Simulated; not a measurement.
# SrCd, PBE0 with spin-orbit coupling: a self-consistent calculation at fixed positions

Program: an electronic-structure code (development build), plane waves with its own PAW datasets. The cell matches entry 2310286 of the Crystallography Open Database, at 0.972 times its volume per atom.

## Input

Lengths are in Å, energies in eV and positions fractional. Keys for the starting density, mixing and convergence are left out.

```yaml
crystal:
  lattice:
    - [3.965852, 0.0, 0.0]
    - [0.0, 3.965852, 0.0]
    - [0.0, 0.0, 3.965852]
  atoms:
    - { symbol: Sr, position: [0.5, 0.5, 0.5] }
    - { symbol: Cd, position: [0.0, 0.0, 0.0] }
kpoints:
  mp_grid: { grid: [3, 3, 3], shift: [0, 0, 0] }
magnetization:
  noncollinear: true
  spin_orbit: true
scf:
  occupations: { method: fermi_dirac }
hamiltonian:
  pseudopotentials: { kind: paw_fr }
  xc: pbe0
basis:
  ecutwfc: 420
```

## Result

The hybrid ran on the mesh above. Its free energy and density were then corrected to a 5×5×5 mesh, by adding the change that a PBE run showed between the two meshes.

- Free energy: -11802.7429 eV per cell, -5901.3714 eV per atom (its zero depends on the PAW datasets)
- Valence electrons: 30
- k-points at the start of the run: 4
- Spin: spinor wavefunctions, with every site's spin moment under 0.01 μB

Electrons near each atom are the smooth valence density's integral over a sphere (radii in Å: Sr 1.40, Cd 1.40). The spheres may overlap, only waves up to 11 Å⁻¹ are summed, and the values aren't ionic charges.

| Atom | Electrons |
|---|---|
| Sr 1 | 8.02 |
| Cd 2 | 18.74 |

Long-wave Fourier components of the smooth valence density, as its integral over the cell times exp(-iG·r), in electrons:

| h k l | d, Å | Re | Im |
|---|---|---|---|
| 0 0 1 | 3.966 | 9.71 | 0.00 |
| 0 1 0 | 3.966 | 9.71 | 0.00 |
| 1 0 0 | 3.966 | 9.71 | 0.00 |
| 0 1 1 | 2.804 | 17.0 | 0.00 |
| 0 1 -1 | 2.804 | 17.0 | 0.00 |
| 1 0 1 | 2.804 | 17.0 | 0.00 |
| 1 0 -1 | 2.804 | 17.0 | 0.00 |
| 1 1 0 | 2.804 | 17.0 | 0.00 |
| 1 -1 0 | 2.804 | 17.0 | 0.00 |
| 1 1 1 | 2.290 | 7.52 | 0.00 |
| 1 1 -1 | 2.290 | 7.52 | 0.00 |
| 1 -1 1 | 2.290 | 7.52 | 0.00 |
| 1 -1 -1 | 2.290 | 7.52 | 0.00 |
| 0 0 2 | 1.983 | 11.4 | 0.00 |

This state isn't known to be the ground state.
